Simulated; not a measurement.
# AgInTe2, r2SCAN: a self-consistent calculation at fixed positions

Program: an electronic-structure code (development build), plane waves with its own PAW datasets. The cell is a known structure type with other elements put in, at an estimated volume. It was generated, and needn't be a real material.

## Input

Lengths are in Å, energies in eV and positions fractional. Keys for the starting density, mixing and convergence are left out.

```yaml
crystal:
  lattice:
    - [0.0, 3.889773, 0.0]
    - [3.889773, 0.0, 0.0]
    - [1.944887, 1.944887, -7.55132]
  atoms:
    - { symbol: Ag, position: [0.75, 0.25, 0.5] }
    - { symbol: In, position: [0.0, 0.0, 0.0] }
    - { symbol: Te, position: [0.369, 0.369, 0.262] }
    - { symbol: Te, position: [0.631, 0.631, 0.738] }
kpoints:
  mp_grid: { grid: [5, 5, 3], shift: [0.5, 0.5, 0.0] }
magnetization:
  spin_polarized: false
scf:
  occupations: { method: fermi_dirac }
  lower_state_search: "off"
hamiltonian:
  pseudopotentials: { kind: paw }
  xc: r2scan
basis:
  ecutwfc: 500
```

## Result

- Free energy: -27205.1863 eV per cell, -6801.2966 eV per atom (its zero depends on the PAW datasets)
- Energy extrapolated to zero smearing: -27205.1267 eV per cell
- Valence electrons: 64
- k-points at the start of the run: 24
- Spin: not polarised

Electrons near each atom are the smooth valence density's integral over a sphere (radii in Å: Ag 1.40, In 1.40, Te 1.40). The spheres may overlap, only waves up to 11 Å⁻¹ are summed, and the values aren't ionic charges.

| Atom | Electrons |
|---|---|
| Ag 1 | 18.21 |
| In 2 | 11.24 |
| Te 3 | 14.10 |
| Te 4 | 14.10 |

Long-wave Fourier components of the smooth valence density, as the integral over the cell of the density times exp(-iG·r), in electrons:

| h k l | d, Å | Re | Im |
|---|---|---|---|
| 0 0 1 | 7.551 | -8.20 | 0.00 |
| 0 0 2 | 3.776 | 1.39 | 0.00 |
| 0 1 0 | 3.767 | -6.26 | -14.4 |
| 0 1 1 | 3.767 | -6.26 | 14.4 |
| 1 0 0 | 3.767 | -6.26 | 14.4 |
| 1 0 1 | 3.767 | -6.26 | -14.4 |
| 0 1 2 | 3.078 | 22.6 | -12.9 |
| 0 1 -1 | 3.078 | 22.6 | 12.9 |
| 1 0 2 | 3.078 | 22.6 | 12.9 |
| 1 0 -1 | 3.078 | 22.6 | -12.9 |
| 1 1 1 | 2.751 | 12.5 | 0.00 |
| 1 -1 0 | 2.751 | 12.5 | 0.00 |
| 1 1 0 | 2.584 | 16.5 | 0.00 |
| 1 1 2 | 2.584 | 16.5 | 0.00 |

This state isn't known to be the ground state.
